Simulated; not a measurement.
# BrRuSc2, a composed functional: a self-consistent calculation at fixed positions

Program: an electronic-structure code (development build), plane waves with its own PAW datasets. The cell is a known structure type with other elements put in, then strained and with its atoms displaced. It was generated, and needn't be a real material.

## Input

Lengths are in Å, energies in eV and positions fractional. Keys for the starting density, mixing and convergence are left out.

```yaml
crystal:
  lattice:
    - [3.361551, -0.072639, 0.062052]
    - [-0.072639, 3.338501, -0.069326]
    - [0.132498, -0.14803, 7.247553]
  atoms:
    - { symbol: Br, position: [0.035651, 0.014501, 0.501981] }
    - { symbol: Ru, position: [0.034741, 0.028299, 0.974195] }
    - { symbol: Sc, position: [0.535557, 0.521064, 0.220702] }
    - { symbol: Sc, position: [0.536191, 0.527489, 0.785626] }
kpoints:
  mp_grid: { grid: [5, 5, 3], shift: [0.5, 0.5, 0.0] }
magnetization:
  spin_polarized: false
scf:
  occupations: { method: fermi_dirac }
  lower_state_search: "off"
hamiltonian:
  pseudopotentials: { kind: paw }
  xc: { exchange: slater, correlation: lyp }
basis:
  ecutwfc: 420
```

## Result

- Free energy: -12498.9485 eV per cell, -3124.7371 eV per atom (its zero depends on the PAW datasets)
- Energy extrapolated to zero smearing: -12498.8782 eV per cell
- Valence electrons: 45
- k-points at the start of the run: 38
- Spin: not polarised

Electrons near each atom are the smooth valence density's integral over a sphere (radii in Å: Br 1.40, Ru 1.40, Sc 1.40). The spheres may overlap, only waves up to 11 Å⁻¹ are summed, and the values aren't ionic charges.

| Atom | Electrons |
|---|---|
| Br 1 | 6.09 |
| Ru 2 | 15.06 |
| Sc 3 | 9.51 |
| Sc 4 | 9.71 |

Long-wave Fourier components of the smooth valence density, as its integral over the cell times exp(-iG·r), in electrons:

| h k l | d, Å | Re | Im |
|---|---|---|---|
| 0 0 1 | 7.239 | 12.6 | 2.37 |
| 0 0 2 | 3.620 | 1.07 | 4.04 |
| 1 0 0 | 3.358 | 0.29 | 0.02 |
| 0 1 0 | 3.334 | 0.24 | -0.09 |
| 1 0 1 | 3.088 | 4.34 | 0.77 |
| 0 1 -1 | 3.075 | 3.95 | -2.71 |
| 1 0 -1 | 3.006 | 3.62 | -2.43 |
| 0 1 1 | 2.983 | 3.96 | 0.60 |
| 1 0 2 | 2.506 | 19.1 | -2.19 |
| 0 1 -2 | 2.503 | 18.6 | -5.03 |
| 1 0 -2 | 2.419 | 17.4 | -5.98 |
| 1 -1 0 | 2.417 | 19.5 | -1.27 |
| 0 0 3 | 2.413 | -1.19 | 3.92 |
| 0 1 2 | 2.405 | 18.2 | -0.87 |

This state isn't known to be the ground state.
